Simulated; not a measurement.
# Ga3, a composed functional: a self-consistent calculation at fixed positions

Program: an electronic-structure code (development build), plane waves with its own PAW datasets. The cell is a crystal's, with a point defect. It was generated, and needn't be a real material.

## Input

Lengths are in Å, energies in eV and positions fractional. Keys for the starting density, mixing and convergence are left out.

```yaml
crystal:
  lattice:
    - [0.006279, 3.735241, -0.000712]
    - [3.862563, 0.006279, 0.022071]
    - [1.908982, 1.871581, -4.450292]
  atoms:
    - { symbol: Ga, position: [0.464178, 0.449828, 0.997682] }
    - { symbol: Ga, position: [0.730427, 0.283342, 0.474812] }
    - { symbol: Ga, position: [0.255705, 0.762107, 0.505439] }
kpoints:
  mp_grid: { grid: [5, 5, 4], shift: [0.5, 0.0, 0.5] }
magnetization:
  spin_polarized: false
scf:
  occupations: { method: methfessel_paxton, width: 0.2788 }
  lower_state_search: "off"
hamiltonian:
  pseudopotentials: { kind: paw }
  xc: { exchange: r2scan, correlation: pbe }
basis:
  ecutwfc: 500
```

## Result

- Free energy: -11368.0513 eV per cell, -3789.3504 eV per atom (its zero depends on the PAW datasets)
- Energy extrapolated to zero smearing: -11368.0492 eV per cell
- Valence electrons: 39
- k-points at the start of the run: 50
- Spin: not polarised

Electrons near each atom are the smooth valence density's integral over a sphere (radii in Å: Ga 1.40). The spheres may overlap, only waves up to 11 Å⁻¹ are summed, and the values aren't ionic charges.

| Atom | Electrons |
|---|---|
| Ga 1 | 11.72 |
| Ga 2 | 11.94 |
| Ga 3 | 11.94 |

Long-wave Fourier components of the smooth valence density, as its integral over the cell times exp(-iG·r), in electrons:

| h k l | d, Å | Re | Im |
|---|---|---|---|
| 0 0 1 | 4.461 | -10.6 | -1.17 |
| 0 1 0 | 3.559 | -10.7 | -2.87 |
| 0 1 1 | 3.530 | -9.84 | -3.13 |
| 1 0 1 | 3.446 | -6.00 | -1.94 |
| 1 0 0 | 3.445 | -11.0 | -2.23 |
| 1 1 1 | 2.689 | -9.61 | 5.13 |
| 1 -1 0 | 2.681 | -7.98 | -3.87 |
| 0 1 -1 | 2.369 | -4.96 | -2.81 |
| 0 1 2 | 2.343 | -5.31 | -2.61 |
| 1 0 2 | 2.327 | -11.5 | -2.61 |
| 1 0 -1 | 2.326 | -7.72 | -1.59 |
| 1 1 0 | 2.311 | 21.9 | 2.45 |
| 1 -1 1 | 2.306 | 22.1 | 3.08 |
| 1 1 2 | 2.296 | 21.4 | 4.52 |

This state isn't known to be the ground state.
